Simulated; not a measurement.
# Rh4Dy4S4, PBE: a self-consistent calculation at fixed positions

Program: an electronic-structure code (development build), plane waves with its own PAW datasets. The cell is a known structure type with other elements put in, at an estimated volume. It was generated, and needn't be a real material.

## Input

Lengths are in Å, energies in eV and positions fractional. Keys for the starting density, mixing and convergence are left out.

```yaml
crystal:
  lattice:
    - [7.184787, 0.0, 0.0]
    - [0.0, 8.620045, 0.0]
    - [0.0, 0.0, 3.515959]
  atoms:
    - { symbol: Rh, position: [0.13, 0.127, 0.25] }
    - { symbol: Rh, position: [0.87, 0.873, 0.75] }
    - { symbol: Rh, position: [0.63, 0.373, 0.25] }
    - { symbol: Rh, position: [0.37, 0.627, 0.75] }
    - { symbol: Dy, position: [0.48, 0.82, 0.25] }
    - { symbol: Dy, position: [0.52, 0.18, 0.75] }
    - { symbol: Dy, position: [0.98, 0.68, 0.25] }
    - { symbol: Dy, position: [0.02, 0.32, 0.75] }
    - { symbol: S, position: [0.825, 0.04, 0.25] }
    - { symbol: S, position: [0.175, 0.96, 0.75] }
    - { symbol: S, position: [0.325, 0.46, 0.25] }
    - { symbol: S, position: [0.675, 0.54, 0.75] }
kpoints:
  mp_grid: { grid: [3, 2, 5], shift: [0.5, 0.0, 0.5] }
magnetization:
  spin_polarized: false
scf:
  occupations: { method: fermi_dirac }
  lower_state_search: "off"
hamiltonian:
  pseudopotentials: { kind: paw }
  xc: pbe
basis:
  ecutwfc: 420
```

## Result

- Free energy: -71633.3648 eV per cell, -5969.4471 eV per atom (its zero depends on the PAW datasets)
- Energy extrapolated to zero smearing: -71631.9573 eV per cell
- Valence electrons: 172
- k-points at the start of the run: 12
- Spin: not polarised

Electrons near each atom are the smooth valence density's integral over a sphere (radii in Å: Rh 1.40, Dy 1.40, S 1.32). The spheres may overlap, only waves up to 11 Å⁻¹ are summed, and the values aren't ionic charges.

| Atom | Electrons |
|---|---|
| Rh 1 | 16.75 |
| Rh 2 | 16.75 |
| Rh 3 | 16.75 |
| Rh 4 | 16.75 |
| Dy 5 | 18.13 |
| Dy 6 | 18.13 |
| Dy 7 | 18.13 |
| Dy 8 | 18.13 |
| S 9 | 5.66 |
| S 10 | 5.66 |
| S 11 | 5.66 |
| S 12 | 5.66 |

Long-wave Fourier components of the smooth valence density, as its integral over the cell times exp(-iG·r), in electrons:

| h k l | d, Å | Re | Im |
|---|---|---|---|
| 1 1 0 | 5.519 | 7.59 | 0.00 |
| 1 -1 0 | 5.519 | 7.59 | 0.00 |
| 0 2 0 | 4.310 | -27.2 | 0.00 |
| 1 2 0 | 3.696 | -24.7 | 0.00 |
| 1 -2 0 | 3.696 | 24.7 | 0.00 |
| 2 0 0 | 3.592 | 44.1 | 0.00 |
| 2 1 0 | 3.316 | -43.2 | 0.00 |
| 2 -1 0 | 3.316 | 43.2 | 0.00 |
| 0 1 1 | 3.256 | 12.5 | 0.00 |
| 0 1 -1 | 3.256 | -12.5 | 0.00 |
| 1 1 1 | 2.965 | -15.5 | 0.00 |
| 1 1 -1 | 2.965 | 15.5 | 0.00 |
| 1 -1 1 | 2.965 | -15.5 | 0.00 |
| 1 -1 -1 | 2.965 | 15.5 | 0.00 |

This state isn't known to be the ground state.
